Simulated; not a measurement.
# O4Na2Mn2, a composed functional: a self-consistent calculation at fixed positions

Program: an electronic-structure code (development build), plane waves with its own PAW datasets. The cell is strained, with displaced atoms. It was generated, and needn't be a real material.

## Input

Lengths are in Å, energies in eV and positions fractional. Keys for the starting density, mixing and convergence are left out.

```yaml
crystal:
  lattice:
    - [4.426656, 0.198954, 0.027025]
    - [0.118955, 2.670665, 0.055916]
    - [0.03575, 0.123713, 6.722948]
  atoms:
    - { symbol: O, position: [0.250507, 0.765706, 0.883407] }
    - { symbol: O, position: [0.72042, 0.261591, 0.145879] }
    - { symbol: Na, position: [0.233682, 0.224338, 0.120912] }
    - { symbol: Na, position: [0.753059, 0.750811, 0.869701] }
    - { symbol: Mn, position: [0.250408, 0.26271, 0.624476] }
    - { symbol: Mn, position: [0.754653, 0.715875, 0.372571] }
    - { symbol: O, position: [0.239492, 0.734119, 0.36492] }
    - { symbol: O, position: [0.764134, 0.259855, 0.634875] }
kpoints:
  mp_grid: { grid: [4, 7, 3], shift: [0.5, 0.5, 0.0] }
magnetization:
  spin_polarized: false
scf:
  occupations: { method: fermi_dirac, width: 0.1204 }
  lower_state_search: "off"
hamiltonian:
  pseudopotentials: { kind: paw }
  xc: { exchange: r2scan, correlation: pbe }
basis:
  ecutwfc: 500
```

## Result

- Free energy: -13056.3554 eV per cell, -1632.0444 eV per atom (its zero depends on the PAW datasets)
- Energy extrapolated to zero smearing: -13056.1633 eV per cell
- Valence electrons: 72
- k-points at the start of the run: 42
- Spin: not polarised

Electrons near each atom are the smooth valence density's integral over a sphere (radii in Å: O 0.95, Na 1.40, Mn 1.40). The spheres may overlap, only waves up to 11 Å⁻¹ are summed, and the values aren't ionic charges.

| Atom | Electrons |
|---|---|
| O 1 | 5.63 |
| O 2 | 5.65 |
| Na 3 | 9.11 |
| Na 4 | 8.96 |
| Mn 5 | 14.31 |
| Mn 6 | 14.53 |
| O 7 | 5.65 |
| O 8 | 5.66 |

Long-wave Fourier components of the smooth valence density, as the integral over the cell of the density times exp(-iG·r), in electrons:

| h k l | d, Å | Re | Im |
|---|---|---|---|
| 0 0 1 | 6.719 | -7.24 | -0.54 |
| 1 0 0 | 4.413 | 1.08 | -0.12 |
| 1 0 1 | 3.704 | 5.15 | -0.73 |
| 1 0 -1 | 3.674 | -6.49 | -1.02 |
| 0 0 2 | 3.359 | -2.36 | 0.14 |
| 1 0 2 | 2.684 | -15.4 | -2.20 |
| 1 0 -2 | 2.662 | 15.6 | -3.01 |
| 0 1 0 | 2.661 | -2.29 | -0.12 |
| 0 1 1 | 2.507 | 7.23 | 1.41 |
| 0 1 -1 | 2.442 | -0.91 | -0.20 |
| 1 1 0 | 2.374 | -14.3 | -2.22 |
| 1 1 1 | 2.267 | 2.45 | -1.25 |
| 0 0 3 | 2.240 | 4.28 | 1.15 |
| 1 1 -1 | 2.212 | 5.02 | 0.29 |

This state isn't known to be the ground state. Spin polarisation was switched off, and a magnetic state may lie much lower.
